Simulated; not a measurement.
# F4Cl4Sn4, r2SCAN: a self-consistent calculation at fixed positions

Program: an electronic-structure code (development build), plane waves with its own PAW datasets. The cell is strained, with displaced atoms. It was generated, and needn't be a real material.

## Input

Lengths are in Å, energies in eV and positions fractional. Keys for the starting density, mixing and convergence are left out.

```yaml
crystal:
  lattice:
    - [5.993674, -0.073125, 0.001292]
    - [-0.052104, 4.233785, 0.047951]
    - [0.002138, 0.111347, 9.945218]
  atoms:
    - { symbol: F, position: [0.396252, 0.237876, 0.521648] }
    - { symbol: F, position: [0.08946, 0.750898, 0.017646] }
    - { symbol: F, position: [0.897381, 0.249391, 0.977554] }
    - { symbol: F, position: [0.603446, 0.726794, 0.489207] }
    - { symbol: Cl, position: [0.402405, 0.232388, 0.863883] }
    - { symbol: Cl, position: [0.114144, 0.733437, 0.362035] }
    - { symbol: Cl, position: [0.897041, 0.266291, 0.636519] }
    - { symbol: Cl, position: [0.611628, 0.756886, 0.127385] }
    - { symbol: Sn, position: [0.216, 0.26372, 0.084374] }
    - { symbol: Sn, position: [0.287314, 0.752905, 0.58937] }
    - { symbol: Sn, position: [0.71961, 0.256016, 0.40572] }
    - { symbol: Sn, position: [0.782499, 0.761508, 0.905668] }
kpoints:
  mp_grid: { grid: [3, 4, 2], shift: [0.0, 0.5, 0.0] }
magnetization:
  spin_polarized: false
scf:
  occupations: { method: fermi_dirac }
  lower_state_search: "off"
hamiltonian:
  pseudopotentials: { kind: paw }
  xc: r2scan
basis:
  ecutwfc: 500
```

## Result

- Free energy: -31737.2716 eV per cell, -2644.7726 eV per atom (its zero depends on the PAW datasets)
- Energy extrapolated to zero smearing: -31737.2716 eV per cell
- Valence electrons: 112
- k-points at the start of the run: 12
- Spin: not polarised

Electrons near each atom are the smooth valence density's integral over a sphere (radii in Å: F 0.96, Cl 1.28, Sn 1.40). The spheres may overlap, only waves up to 11 Å⁻¹ are summed, and the values aren't ionic charges.

| Atom | Electrons |
|---|---|
| F 1 | 6.75 |
| F 2 | 6.76 |
| F 3 | 6.76 |
| F 4 | 6.76 |
| Cl 5 | 6.26 |
| Cl 6 | 6.25 |
| Cl 7 | 6.24 |
| Cl 8 | 6.27 |
| Sn 9 | 12.04 |
| Sn 10 | 12.07 |
| Sn 11 | 11.96 |
| Sn 12 | 12.08 |

Long-wave Fourier components of the smooth valence density, as its integral over the cell times exp(-iG·r), in electrons:

| h k l | d, Å | Re | Im |
|---|---|---|---|
| 0 0 1 | 9.943 | 0.52 | 1.26 |
| 1 0 0 | 5.992 | 0.11 | 0.65 |
| 1 0 1 | 5.134 | 16.7 | 0.20 |
| 1 0 -1 | 5.130 | 17.1 | 1.34 |
| 0 0 2 | 4.972 | 40.4 | 0.24 |
| 0 1 0 | 4.232 | -0.97 | 0.02 |
| 0 1 1 | 3.926 | -2.73 | 1.24 |
| 0 1 -1 | 3.863 | 5.97 | -1.67 |
| 1 0 2 | 3.828 | -26.0 | 0.05 |
| 1 0 -2 | 3.825 | 25.7 | -1.50 |
| 1 -1 0 | 3.498 | -0.57 | 0.12 |
| 1 1 0 | 3.418 | -1.06 | -0.13 |
| 1 -1 -1 | 3.318 | 21.5 | 0.83 |
| 0 0 3 | 3.314 | 1.06 | 1.12 |

This state isn't known to be the ground state.
